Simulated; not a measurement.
# Sb4Ag2Tm2, PBE +U: a self-consistent calculation at fixed positions

Program: an electronic-structure code (development build), plane waves with its own PAW datasets. The cell is a known structure type with other elements put in, at an estimated volume. It was generated, and needn't be a real material.

## Input

Lengths are in Å, energies in eV and positions fractional. Keys for the starting density, mixing and convergence are left out.

```yaml
crystal:
  lattice:
    - [4.10410349, 0.0, 0.0]
    - [0.0, 4.1445101, 0.0]
    - [0.0, 0.0, 10.74200898]
  atoms:
    - { symbol: Sb, position: [0.25, 0.25, 0.1793] }
    - { symbol: Sb, position: [0.75, 0.75, 0.8207] }
    - { symbol: Ag, position: [0.25, 0.75, 0.0001] }
    - { symbol: Ag, position: [0.75, 0.25, 0.9999] }
    - { symbol: Tm, position: [0.25, 0.25, 0.7301] }
    - { symbol: Tm, position: [0.75, 0.75, 0.2699] }
    - { symbol: Sb, position: [0.25, 0.75, 0.4955] }
    - { symbol: Sb, position: [0.75, 0.25, 0.5045] }
kpoints:
  mp_grid: { grid: [5, 4, 2], shift: [0.0, 0.0, 0.5] }
magnetization:
  spin_polarized: true
scf:
  occupations: { method: fermi_dirac }
hamiltonian:
  pseudopotentials: { kind: paw }
  xc: pbe
  hubbard:
    projectors: all-electron-ortho-atomic
    sites: [{ species: Tm, l: f, u_eff: 5.06 }]
basis:
  ecutwfc: 420
```

## Result

- Free energy: -66944.4533 eV per cell, -8368.0567 eV per atom (its zero depends on the PAW datasets)
- Energy extrapolated to zero smearing: -66944.3707 eV per cell
- Valence electrons: 144
- k-points at the start of the run: 9
- Spin: collinear
- Total spin moment of the cell: about 2.3 μB

Electrons near each atom are the smooth valence density's integral over a sphere (radii in Å: Sb 1.40, Ag 1.40, Tm 1.40). The spheres may overlap, only waves up to 11 Å⁻¹ are summed, and the values aren't ionic charges. The spin moments are the program's own, from other spheres that don't overlap.

| Atom | Electrons | Spin moment, μB |
|---|---|---|
| Sb 1 | 13.28 | 0.01 |
| Sb 2 | 13.28 | 0.01 |
| Ag 3 | 18.16 | 0.01 |
| Ag 4 | 18.16 | 0.01 |
| Tm 5 | 20.99 | 1.11 |
| Tm 6 | 20.99 | 1.11 |
| Sb 7 | 13.25 | 0.00 |
| Sb 8 | 13.25 | 0.00 |

Long-wave Fourier components of the smooth valence density, as the integral over the cell of the density times exp(-iG·r), in electrons:

| h k l | d, Å | Re | Im |
|---|---|---|---|
| 0 0 1 | 10.742 | 14.9 | 0.00 |
| 0 0 2 | 5.371 | 3.36 | 0.00 |
| 0 1 1 | 3.867 | 16.9 | 0.00 |
| 0 1 -1 | 3.867 | -16.9 | 0.00 |
| 1 0 1 | 3.834 | 15.6 | 0.00 |
| 1 0 -1 | 3.834 | -15.6 | 0.00 |
| 0 0 3 | 3.581 | 1.17 | 0.00 |
| 0 1 2 | 3.281 | -24.1 | 0.00 |
| 0 1 -2 | 3.281 | 24.1 | 0.00 |
| 1 0 2 | 3.261 | -21.9 | 0.00 |
| 1 0 -2 | 3.261 | 21.9 | 0.00 |
| 1 1 0 | 2.916 | -6.31 | 0.00 |
| 1 -1 0 | 2.916 | 6.31 | 0.00 |
| 1 1 1 | 2.814 | 3.79 | 0.00 |

This state isn't known to be the ground state. An open f shell has many self-consistent states, and a run often ends in a higher one.
